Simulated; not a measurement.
# CrF6As2, PBEsol +U: a self-consistent calculation at fixed positions

Program: an electronic-structure code (development build), plane waves with its own PAW datasets. The cell is a known structure type with other elements put in, at an estimated volume. It was generated, and needn't be a real material.

## Input

Lengths are in Å, energies in eV and positions fractional. Keys for the starting density, mixing and convergence are left out.

```yaml
crystal:
  lattice:
    - [2.704096, 4.683628, 0.0]
    - [-2.704096, 4.683628, 0.0]
    - [0.0, 0.0, 4.276559]
  atoms:
    - { symbol: Cr, position: [0.0, 0.0, 0.0] }
    - { symbol: F, position: [0.156, 0.688, 0.202] }
    - { symbol: F, position: [0.156, 0.156, 0.202] }
    - { symbol: F, position: [0.688, 0.156, 0.202] }
    - { symbol: F, position: [0.844, 0.312, 0.798] }
    - { symbol: F, position: [0.312, 0.844, 0.798] }
    - { symbol: F, position: [0.844, 0.844, 0.798] }
    - { symbol: As, position: [0.33333, 0.33334, 0.669] }
    - { symbol: As, position: [0.66667, 0.66666, 0.331] }
kpoints:
  mp_grid: { grid: [4, 4, 4], shift: [0.0, 0.0, 0.5] }
magnetization:
  spin_polarized: true
scf:
  occupations: { method: fermi_dirac, width: 0.0273 }
hamiltonian:
  pseudopotentials: { kind: paw }
  xc: pbesol
  hubbard:
    projectors: all-electron-ortho-atomic
    sites:
      - { species: Cr, l: d, u_eff: 2.06 }
      - { species: F, l: p, u_eff: 0.0 }
    v: [{ species: [Cr, F], l: [d, p], v: 1.13, r_cut: 2.037 }]
basis:
  ecutwfc: 420
```

## Result

- Free energy: -17770.5441 eV per cell, -1974.5049 eV per atom (its zero depends on the PAW datasets)
- Energy extrapolated to zero smearing: -17770.5394 eV per cell
- Valence electrons: 86
- k-points at the start of the run: 10
- Spin: collinear
- Total spin moment of the cell: about -1.4 μB

Electrons near each atom are the smooth valence density's integral over a sphere (radii in Å: Cr 1.40, F 0.96, As 1.40). The spheres may overlap, only waves up to 11 Å⁻¹ are summed, and the values aren't ionic charges. The spin moments are the program's own, from other spheres that don't overlap.

| Atom | Electrons | Spin moment, μB |
|---|---|---|
| Cr 1 | 17.98 | -1.53 |
| F 2 | 6.77 | 0.03 |
| F 3 | 6.77 | 0.03 |
| F 4 | 6.77 | 0.03 |
| F 5 | 6.77 | 0.03 |
| F 6 | 6.77 | 0.03 |
| F 7 | 6.77 | 0.03 |
| As 8 | 13.29 | 0.14 |
| As 9 | 13.29 | 0.14 |

Long-wave Fourier components of the smooth valence density, as its integral over the cell times exp(-iG·r), in electrons:

| h k l | d, Å | Re | Im |
|---|---|---|---|
| 0 1 0 | 4.684 | 8.47 | 0.00 |
| 1 0 0 | 4.684 | 8.47 | 0.00 |
| 1 1 0 | 4.684 | 8.47 | 0.00 |
| 0 0 1 | 4.277 | 10.5 | 0.00 |
| 0 1 1 | 3.158 | 24.5 | 0.00 |
| 0 1 -1 | 3.158 | 9.33 | 0.00 |
| 1 0 1 | 3.158 | 24.5 | 0.00 |
| 1 0 -1 | 3.158 | 9.33 | 0.00 |
| 1 1 1 | 3.158 | 9.33 | 0.00 |
| 1 1 -1 | 3.158 | 24.5 | 0.00 |
| 1 -1 0 | 2.704 | 17.1 | 0.00 |
| 2 1 0 | 2.704 | 17.1 | 0.00 |
| 1 2 0 | 2.704 | 17.1 | 0.00 |
| 0 2 0 | 2.342 | -14.0 | 0.00 |

This state isn't known to be the ground state.
